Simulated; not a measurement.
# B2Co4, r2SCAN: a self-consistent calculation at fixed positions

Program: an electronic-structure code (development build), plane waves with its own PAW datasets. The cell is a known structure type with other elements put in, then strained and with its atoms displaced. It was generated, and needn't be a real material.

## Input

Lengths are in Å, energies in eV and positions fractional. Keys for the starting density, mixing and convergence are left out.

```yaml
crystal:
  lattice:
    - [0.010096, 3.12092, 3.038033]
    - [3.077191, -0.016492, 3.064621]
    - [3.088473, 3.158789, -0.027773]
  atoms:
    - { symbol: B, position: [0.020571, 0.970811, 0.991048] }
    - { symbol: B, position: [0.283334, 0.261069, 0.224499] }
    - { symbol: Co, position: [0.609882, 0.644898, 0.653663] }
    - { symbol: Co, position: [0.131947, 0.639532, 0.587236] }
    - { symbol: Co, position: [0.665641, 0.597944, 0.081621] }
    - { symbol: Co, position: [0.610845, 0.1741, 0.598154] }
kpoints:
  mp_grid: { grid: [5, 5, 5], shift: [0.5, 0.0, 0.5] }
magnetization:
  spin_polarized: false
scf:
  occupations: { method: gaussian, width: 0.0694 }
  lower_state_search: "off"
hamiltonian:
  pseudopotentials: { kind: paw }
  xc: r2scan
basis:
  ecutwfc: 500
```

## Result

- Free energy: -20830.0006 eV per cell, -3471.6668 eV per atom (its zero depends on the PAW datasets)
- Energy extrapolated to zero smearing: -20829.9900 eV per cell
- Valence electrons: 74
- k-points at the start of the run: 63
- Spin: not polarised

Electrons near each atom are the smooth valence density's integral over a sphere (radii in Å: B 1.15, Co 1.39). The spheres may overlap, only waves up to 11 Å⁻¹ are summed, and the values aren't ionic charges.

| Atom | Electrons |
|---|---|
| B 1 | 2.26 |
| B 2 | 2.29 |
| Co 3 | 18.01 |
| Co 4 | 17.78 |
| Co 5 | 18.00 |
| Co 6 | 17.71 |

Long-wave Fourier components of the smooth valence density, as the integral over the cell of the density times exp(-iG·r), in electrons:

| h k l | d, Å | Re | Im |
|---|---|---|---|
| 0 0 1 | 3.605 | -16.8 | 18.1 |
| 0 1 0 | 3.587 | -20.5 | 15.7 |
| 1 1 1 | 3.562 | -13.2 | -21.8 |
| 1 0 0 | 3.547 | -17.4 | 17.3 |
| 1 0 1 | 3.148 | -0.52 | 0.20 |
| 0 1 1 | 3.078 | -5.73 | -0.44 |
| 1 1 0 | 3.065 | 3.09 | 0.05 |
| 0 1 -1 | 2.215 | 1.79 | 3.06 |
| 1 1 2 | 2.208 | 2.30 | 4.16 |
| 1 -1 0 | 2.193 | 0.73 | -6.79 |
| 2 1 1 | 2.177 | 1.08 | 0.10 |
| 1 0 -1 | 2.172 | 2.37 | 9.73 |
| 1 2 1 | 2.171 | 1.60 | 10.8 |
| 1 0 2 | 1.902 | 12.5 | 12.8 |

This state isn't known to be the ground state. Spin polarisation was switched off, and a magnetic state may lie much lower.
